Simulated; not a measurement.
# Os3IrTe8, a composed functional: a self-consistent calculation at fixed positions

Program: an electronic-structure code (development build), plane waves with its own PAW datasets. The cell is a crystal's, with a point defect. It was generated, and needn't be a real material.

## Input

Lengths are in Å, energies in eV and positions fractional. Keys for the starting density, mixing and convergence are left out.

```yaml
crystal:
  lattice:
    - [6.530724, 0.017678, -0.003507]
    - [0.017678, 6.56622, 0.001169]
    - [-0.003507, 0.001169, 6.554717]
  atoms:
    - { symbol: Os, position: [0.005324, 0.997092, 0.052584] }
    - { symbol: Ir, position: [0.51564, 0.009438, 0.474446] }
    - { symbol: Os, position: [0.495736, 0.515292, 0.018864] }
    - { symbol: Os, position: [0.007141, 0.496787, 0.437747] }
    - { symbol: Te, position: [0.382622, 0.385723, 0.402092] }
    - { symbol: Te, position: [0.088041, 0.6336, 0.898167] }
    - { symbol: Te, position: [0.856974, 0.097005, 0.613325] }
    - { symbol: Te, position: [0.61419, 0.891441, 0.12874] }
    - { symbol: Te, position: [0.5831, 0.594193, 0.594307] }
    - { symbol: Te, position: [0.878935, 0.413917, 0.127923] }
    - { symbol: Te, position: [0.112247, 0.883123, 0.429989] }
    - { symbol: Te, position: [0.370197, 0.122003, 0.889169] }
kpoints:
  mp_grid: { grid: [3, 3, 3], shift: [0.5, 0.5, 0.0] }
magnetization:
  spin_polarized: false
scf:
  occupations: { method: gaussian, width: 0.0553 }
  lower_state_search: "off"
hamiltonian:
  pseudopotentials: { kind: paw }
  xc: { exchange: pbe, correlation: none }
basis:
  ecutwfc: 420
```

## Result

- Free energy: -100795.7799 eV per cell, -8399.6483 eV per atom (its zero depends on the PAW datasets)
- Energy extrapolated to zero smearing: -100795.7727 eV per cell
- Valence electrons: 193
- k-points at the start of the run: 14
- Spin: not polarised

Electrons near each atom are the smooth valence density's integral over a sphere (radii in Å: Os 1.40, Ir 1.40, Te 1.40). The spheres may overlap, only waves up to 11 Å⁻¹ are summed, and the values aren't ionic charges.

| Atom | Electrons |
|---|---|
| Os 1 | 14.78 |
| Ir 2 | 16.17 |
| Os 3 | 14.74 |
| Os 4 | 15.10 |
| Te 5 | 14.57 |
| Te 6 | 14.30 |
| Te 7 | 14.33 |
| Te 8 | 14.33 |
| Te 9 | 14.43 |
| Te 10 | 14.61 |
| Te 11 | 14.36 |
| Te 12 | 14.18 |

Long-wave Fourier components of the smooth valence density, as its integral over the cell times exp(-iG·r), in electrons:

| h k l | d, Å | Re | Im |
|---|---|---|---|
| 0 1 0 | 6.566 | 0.30 | 2.73 |
| 0 0 1 | 6.555 | -5.40 | -14.0 |
| 1 0 0 | 6.531 | -2.08 | 0.74 |
| 1 1 0 | 4.643 | 0.10 | 6.55 |
| 0 1 1 | 4.640 | -1.96 | 6.83 |
| 0 1 -1 | 4.638 | -3.30 | -0.87 |
| 1 0 -1 | 4.629 | 1.34 | 3.23 |
| 1 0 1 | 4.624 | 8.33 | -4.35 |
| 1 -1 0 | 4.618 | 0.10 | -2.96 |
| 1 1 -1 | 3.790 | 3.87 | -12.6 |
| 1 1 1 | 3.788 | -2.73 | 2.08 |
| 1 -1 -1 | 3.777 | 2.93 | -8.56 |
| 1 -1 1 | 3.773 | 9.46 | -1.03 |
| 0 2 0 | 3.283 | 56.1 | -2.61 |

This state isn't known to be the ground state.
